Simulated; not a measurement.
# O8Co4BaSr, PBE +U: a self-consistent calculation at fixed positions

Program: an electronic-structure code (development build), plane waves with its own PAW datasets. The cell is a known structure type with other elements put in, at an estimated volume. It was generated, and needn't be a real material.

## Input

Lengths are in Å, energies in eV and positions fractional. Keys for the starting density, mixing and convergence are left out.

```yaml
crystal:
  lattice:
    - [5.45138191, 0.0, 0.0]
    - [-2.72569045, 4.72103644, 0.0]
    - [0.0, 0.0, 8.10305444]
  atoms:
    - { symbol: O, position: [0.3333, 0.6667, 0.0] }
    - { symbol: O, position: [0.6667, 0.3333, 0.0] }
    - { symbol: O, position: [0.346, 0.0, 0.28] }
    - { symbol: O, position: [0.0, 0.346, 0.28] }
    - { symbol: O, position: [0.654, 0.654, 0.28] }
    - { symbol: O, position: [0.0, 0.654, 0.72] }
    - { symbol: O, position: [0.654, 0.0, 0.72] }
    - { symbol: O, position: [0.346, 0.346, 0.72] }
    - { symbol: Co, position: [0.3333, 0.6667, 0.225], spin: 3.0 }
    - { symbol: Co, position: [0.3333, 0.6667, 0.775], spin: 3.0 }
    - { symbol: Co, position: [0.6667, 0.3333, 0.775], spin: -3.0 }
    - { symbol: Co, position: [0.6667, 0.3333, 0.225], spin: -3.0 }
    - { symbol: Ba, position: [0.0, 0.0, 0.0] }
    - { symbol: Sr, position: [0.0, 0.0, 0.5] }
kpoints:
  mp_grid: { grid: [4, 4, 3], shift: [0.0, 0.0, 0.5] }
magnetization:
  spin_polarized: true
scf:
  occupations: { method: fermi_dirac, width: 0.0862 }
hamiltonian:
  pseudopotentials: { kind: paw }
  xc: pbe
  hubbard:
    projectors: all-electron-ortho-atomic
    sites: [{ species: Co, l: d, u_eff: 6.96 }]
basis:
  ecutwfc: 420
```

## Result

- Free energy: -34526.0190 eV per cell, -2466.1442 eV per atom (its zero depends on the PAW datasets)
- Energy extrapolated to zero smearing: -34526.0190 eV per cell
- Valence electrons: 136
- k-points at the start of the run: 26 (the crystal's symmetry wasn't imposed)
- Spin: collinear
- Total spin moment of the cell: about 0.0 μB

Electrons near each atom are the smooth valence density's integral over a sphere (radii in Å: O 0.95, Co 1.39, Ba 1.40, Sr 1.40). The spheres may overlap, only waves up to 11 Å⁻¹ are summed, and the values aren't ionic charges. The spin moments are the program's own, from other spheres that don't overlap.

| Atom | Electrons | Spin moment, μB |
|---|---|---|
| O 1 | 5.70 | 0.00 |
| O 2 | 5.70 | 0.00 |
| O 3 | 5.72 | 0.03 |
| O 4 | 5.72 | -0.01 |
| O 5 | 5.72 | -0.02 |
| O 6 | 5.72 | 0.02 |
| O 7 | 5.72 | -0.02 |
| O 8 | 5.72 | 0.01 |
| Co 9 | 17.52 | 2.75 |
| Co 10 | 17.52 | -2.75 |
| Co 11 | 17.52 | 2.75 |
| Co 12 | 17.52 | -2.75 |
| Ba 13 | 7.32 | 0.00 |
| Sr 14 | 8.01 | 0.00 |

Long-wave Fourier components of the smooth valence density, as its integral over the cell times exp(-iG·r), in electrons:

| h k l | d, Å | Re | Im |
|---|---|---|---|
| 0 0 1 | 8.103 | 14.9 | 0.00 |
| 0 1 0 | 4.721 | -22.9 | 0.00 |
| 1 0 0 | 4.721 | -22.9 | 0.00 |
| 1 -1 0 | 4.721 | -23.0 | 0.00 |
| 0 1 1 | 4.079 | -10.3 | -0.02 |
| 0 1 -1 | 4.079 | -10.3 | -0.02 |
| 1 0 1 | 4.079 | -10.3 | -0.04 |
| 1 0 -1 | 4.079 | -10.3 | 0.01 |
| 1 -1 1 | 4.079 | -10.3 | 0.04 |
| 1 -1 -1 | 4.079 | -10.3 | -0.01 |
| 0 0 2 | 4.051 | -60.0 | 0.00 |
| 0 1 2 | 3.075 | 28.5 | -0.02 |
| 0 1 -2 | 3.075 | 28.5 | -0.02 |
| 1 0 2 | 3.075 | 28.5 | -0.01 |

This state isn't known to be the ground state.
